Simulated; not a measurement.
# B2Nd2Ru2, PBE: a self-consistent calculation at fixed positions

Program: an electronic-structure code (development build), plane waves with its own PAW datasets. The cell is a known structure type with other elements put in, then strained and with its atoms displaced. It was generated, and needn't be a real material.

## Input

Lengths are in Å, energies in eV and positions fractional. Keys for the starting density, mixing and convergence are left out.

```yaml
crystal:
  lattice:
    - [4.000553, -0.077035, 0.058777]
    - [-0.077035, 3.935553, 0.117531]
    - [0.096329, 0.19262, 6.56447]
  atoms:
    - { symbol: B, position: [0.030491, 0.53177, 0.747163] }
    - { symbol: B, position: [0.605671, 0.988719, 0.200439] }
    - { symbol: Nd, position: [0.979754, 0.47798, 0.321841] }
    - { symbol: Nd, position: [0.537966, 0.026515, 0.676867] }
    - { symbol: Ru, position: [0.929392, 0.050056, 0.017223] }
    - { symbol: Ru, position: [0.499036, 0.497199, 0.952829] }
kpoints:
  mp_grid: { grid: [5, 5, 3], shift: [0.5, 0.5, 0.5] }
magnetization:
  spin_polarized: false
scf:
  occupations: { method: fermi_dirac }
  lower_state_search: "off"
hamiltonian:
  pseudopotentials: { kind: paw }
  xc: pbe
basis:
  ecutwfc: 420
```

## Result

- Free energy: -26727.2612 eV per cell, -4454.5435 eV per atom (its zero depends on the PAW datasets)
- Energy extrapolated to zero smearing: -26726.7910 eV per cell
- Valence electrons: 66
- k-points at the start of the run: 38
- Spin: not polarised

Electrons near each atom are the smooth valence density's integral over a sphere (radii in Å: B 1.15, Nd 1.40, Ru 1.40). The spheres may overlap, only waves up to 11 Å⁻¹ are summed, and the values aren't ionic charges.

| Atom | Electrons |
|---|---|
| B 1 | 2.55 |
| B 2 | 3.29 |
| Nd 3 | 11.70 |
| Nd 4 | 11.80 |
| Ru 5 | 15.71 |
| Ru 6 | 15.32 |

Long-wave Fourier components of the smooth valence density, as its integral over the cell times exp(-iG·r), in electrons:

| h k l | d, Å | Re | Im |
|---|---|---|---|
| 0 0 1 | 6.553 | 18.4 | 2.74 |
| 1 0 0 | 3.997 | -0.62 | 9.20 |
| 0 1 0 | 3.928 | -0.57 | -5.96 |
| 0 1 1 | 3.462 | 0.05 | 3.60 |
| 1 0 1 | 3.461 | 0.02 | -11.3 |
| 1 0 -1 | 3.366 | -2.22 | 18.3 |
| 0 1 -1 | 3.283 | 0.73 | -8.14 |
| 0 0 2 | 3.277 | 6.85 | 2.42 |
| 1 -1 0 | 2.860 | 1.42 | 7.72 |
| 1 1 0 | 2.747 | 4.70 | 3.33 |
| 1 -1 -1 | 2.642 | 17.7 | 4.27 |
| 1 -1 1 | 2.600 | 19.6 | 7.25 |
| 0 1 2 | 2.594 | 0.47 | -17.0 |
| 1 1 1 | 2.593 | 17.4 | 2.84 |

This state isn't known to be the ground state.
